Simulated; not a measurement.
# Yb4Ir8, PBE +U: a self-consistent calculation at fixed positions

Program: an electronic-structure code (development build), plane waves with its own PAW datasets. The cell matches entry 1523888 of the Crystallography Open Database, at 1.007 times its volume per atom.

## Input

Lengths are in Å, energies in eV and positions fractional. Keys for the starting density, mixing and convergence are left out.

```yaml
crystal:
  lattice:
    - [0.0, 7.48738775, 7.48738775]
    - [3.74369387, 0.0, 3.74369387]
    - [3.74369387, 3.74369387, 0.0]
  atoms:
    - { symbol: Yb, position: [0.0, 0.0, 0.0] }
    - { symbol: Yb, position: [0.5, 0.0, 0.0] }
    - { symbol: Yb, position: [0.125, 0.25, 0.25] }
    - { symbol: Yb, position: [0.625, 0.25, 0.25] }
    - { symbol: Ir, position: [0.3125, 0.625, 0.625] }
    - { symbol: Ir, position: [0.8125, 0.625, 0.625] }
    - { symbol: Ir, position: [0.0625, 0.625, 0.625] }
    - { symbol: Ir, position: [0.5625, 0.625, 0.625] }
    - { symbol: Ir, position: [0.3125, 0.625, 0.125] }
    - { symbol: Ir, position: [0.8125, 0.625, 0.125] }
    - { symbol: Ir, position: [0.3125, 0.125, 0.625] }
    - { symbol: Ir, position: [0.8125, 0.125, 0.625] }
kpoints:
  mp_grid: { grid: [2, 4, 4], shift: [0.5, 0.0, 0.0] }
magnetization:
  spin_polarized: true
scf:
  occupations: { method: fermi_dirac }
hamiltonian:
  pseudopotentials: { kind: paw }
  xc: pbe
  hubbard:
    projectors: all-electron-ortho-atomic
    sites: [{ species: Yb, l: f, u_eff: 2.33 }]
basis:
  ecutwfc: 420
```

## Result

- Free energy: -150668.4288 eV per cell, -12555.7024 eV per atom (its zero depends on the PAW datasets)
- Energy extrapolated to zero smearing: -150668.1080 eV per cell
- Valence electrons: 232
- k-points at the start of the run: 16 (the crystal's symmetry wasn't imposed)
- Spin: collinear, with every site's spin moment under 0.01 μB

Electrons near each atom are the smooth valence density's integral over a sphere (radii in Å: Yb 1.40, Ir 1.40). The spheres may overlap, only waves up to 11 Å⁻¹ are summed, and the values aren't ionic charges.

| Atom | Electrons |
|---|---|
| Yb 1 | 22.21 |
| Yb 2 | 22.21 |
| Yb 3 | 22.21 |
| Yb 4 | 22.21 |
| Ir 5 | 16.18 |
| Ir 6 | 16.18 |
| Ir 7 | 16.18 |
| Ir 8 | 16.18 |
| Ir 9 | 16.18 |
| Ir 10 | 16.18 |
| Ir 11 | 16.18 |
| Ir 12 | 16.18 |

Long-wave Fourier components of the smooth valence density, as its integral over the cell times exp(-iG·r), in electrons:

| h k l | d, Å | Re | Im |
|---|---|---|---|
| 2 0 0 | 4.323 | 2.42 | -2.42 |
| 2 1 1 | 4.323 | 2.42 | 2.42 |
| 0 1 0 | 4.323 | 2.42 | -2.42 |
| 0 0 1 | 4.323 | 2.42 | -2.42 |
| 4 1 1 | 2.647 | 60.4 | 0.00 |
| 2 -1 0 | 2.647 | 60.4 | 0.00 |
| 2 0 -1 | 2.647 | 60.4 | 0.00 |
| 0 1 -1 | 2.647 | 60.4 | 0.00 |
| 2 1 2 | 2.647 | 60.4 | 0.00 |
| 2 2 1 | 2.647 | 60.4 | 0.00 |
| 4 0 1 | 2.257 | 46.6 | 46.6 |
| 4 1 0 | 2.257 | 46.6 | 46.6 |
| 4 1 2 | 2.257 | 46.6 | -46.6 |
| 4 2 1 | 2.257 | 46.6 | -46.6 |

This state isn't known to be the ground state.
